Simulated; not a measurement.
# Pb3Tl4Zr2Se8F6Ca, r2SCAN: a self-consistent calculation at fixed positions

Program: an electronic-structure code (development build), plane waves with its own PAW datasets. The cell is a stack of two films. It was generated, and needn't be a real material.

## Input

Lengths are in Å, energies in eV and positions fractional. Keys for the starting density, mixing and convergence are left out.

```yaml
crystal:
  lattice:
    - [6.442844, -0.041434, -0.015954]
    - [-0.053977, 8.281269, -0.033679]
    - [-0.027903, -0.045215, 11.309772]
  atoms:
    - { symbol: Pb, position: [0.940712, 0.278497, 0.05454] }
    - { symbol: Pb, position: [0.421505, 0.028947, 0.074744] }
    - { symbol: Tl, position: [0.121751, 0.039297, 0.43842] }
    - { symbol: Tl, position: [0.100365, 0.526597, 0.426502] }
    - { symbol: Tl, position: [0.59501, 0.779098, 0.425707] }
    - { symbol: Tl, position: [0.614623, 0.248108, 0.410694] }
    - { symbol: Zr, position: [0.957467, 0.803965, 0.062646] }
    - { symbol: Zr, position: [0.433525, 0.53196, 0.060859] }
    - { symbol: Se, position: [0.256849, 0.74702, 0.208717] }
    - { symbol: Se, position: [0.982725, 0.275905, 0.628459] }
    - { symbol: Se, position: [0.461363, 0.061938, 0.654533] }
    - { symbol: Se, position: [0.742366, 0.551991, 0.205729] }
    - { symbol: Se, position: [0.796745, 0.998547, 0.221447] }
    - { symbol: Se, position: [0.414304, 0.520044, 0.640902] }
    - { symbol: Se, position: [0.936961, 0.809439, 0.637699] }
    - { symbol: Se, position: [0.288005, 0.295392, 0.226896] }
    - { symbol: F, position: [0.188653, 0.944965, 0.803246] }
    - { symbol: F, position: [0.454967, 0.710531, 0.919132] }
    - { symbol: F, position: [0.197307, 0.466372, 0.806375] }
    - { symbol: F, position: [0.441208, 0.204326, 0.932391] }
    - { symbol: F, position: [0.920891, 0.205217, 0.929079] }
    - { symbol: F, position: [0.936958, 0.701447, 0.91778] }
    - { symbol: Ca, position: [0.175013, 0.204767, 0.80163] }
    - { symbol: Pb, position: [0.180199, 0.705192, 0.806448] }
kpoints:
  mp_grid: { grid: [3, 2, 2], shift: [0.5, 0.5, 0.5] }
magnetization:
  spin_polarized: false
scf:
  occupations: { method: gaussian, width: 0.0152 }
  lower_state_search: "off"
hamiltonian:
  pseudopotentials: { kind: paw }
  xc: r2scan
basis:
  ecutwfc: 500
```

## Result

- Free energy: -140490.2628 eV per cell, -5853.7609 eV per atom (its zero depends on the PAW datasets)
- Energy extrapolated to zero smearing: -140490.2614 eV per cell
- Valence electrons: 298
- k-points at the start of the run: 6
- Spin: not polarised

Electrons near each atom are the smooth valence density's integral over a sphere (radii in Å: Pb 1.40, Tl 1.40, Zr 1.40, Se 1.40, F 0.96, Ca 1.40). The spheres may overlap, only waves up to 11 Å⁻¹ are summed, and the values aren't ionic charges.

| Atom | Electrons |
|---|---|
| Pb 1 | 13.65 |
| Pb 2 | 11.96 |
| Tl 3 | 11.18 |
| Tl 4 | 11.17 |
| Tl 5 | 11.14 |
| Tl 6 | 11.16 |
| Zr 7 | 10.28 |
| Zr 8 | 9.83 |
| Se 9 | 15.11 |
| Se 10 | 14.96 |
| Se 11 | 14.77 |
| Se 12 | 15.02 |
| Se 13 | 15.02 |
| Se 14 | 14.76 |
| Se 15 | 14.88 |
| Se 16 | 15.00 |
| F 17 | 6.81 |
| F 18 | 6.73 |
| F 19 | 6.82 |
| F 20 | 6.73 |
| F 21 | 7.26 |
| F 22 | 6.90 |
| Ca 23 | 8.89 |
| Pb 24 | 12.43 |

Long-wave Fourier components of the smooth valence density, as its integral over the cell times exp(-iG·r), in electrons:

| h k l | d, Å | Re | Im |
|---|---|---|---|
| 0 0 1 | 11.309 | 11.5 | -6.79 |
| 0 1 0 | 8.280 | 2.63 | 1.51 |
| 0 1 -1 | 6.707 | -3.80 | 3.33 |
| 0 1 1 | 6.655 | -0.36 | 7.44 |
| 1 0 0 | 6.442 | 14.1 | -36.6 |
| 0 0 2 | 5.655 | -19.1 | -33.6 |
| 1 0 -1 | 5.610 | -27.2 | -21.2 |
| 1 0 1 | 5.586 | 31.2 | 6.79 |
| 1 -1 0 | 5.117 | 5.87 | 6.61 |
| 1 1 0 | 5.053 | 1.67 | 12.3 |
| 0 1 -2 | 4.688 | 5.25 | -6.47 |
| 1 -1 1 | 4.664 | -5.11 | -10.2 |
| 1 -1 -1 | 4.660 | -5.01 | 0.03 |
| 0 1 2 | 4.652 | 1.25 | -10.1 |

This state isn't known to be the ground state.
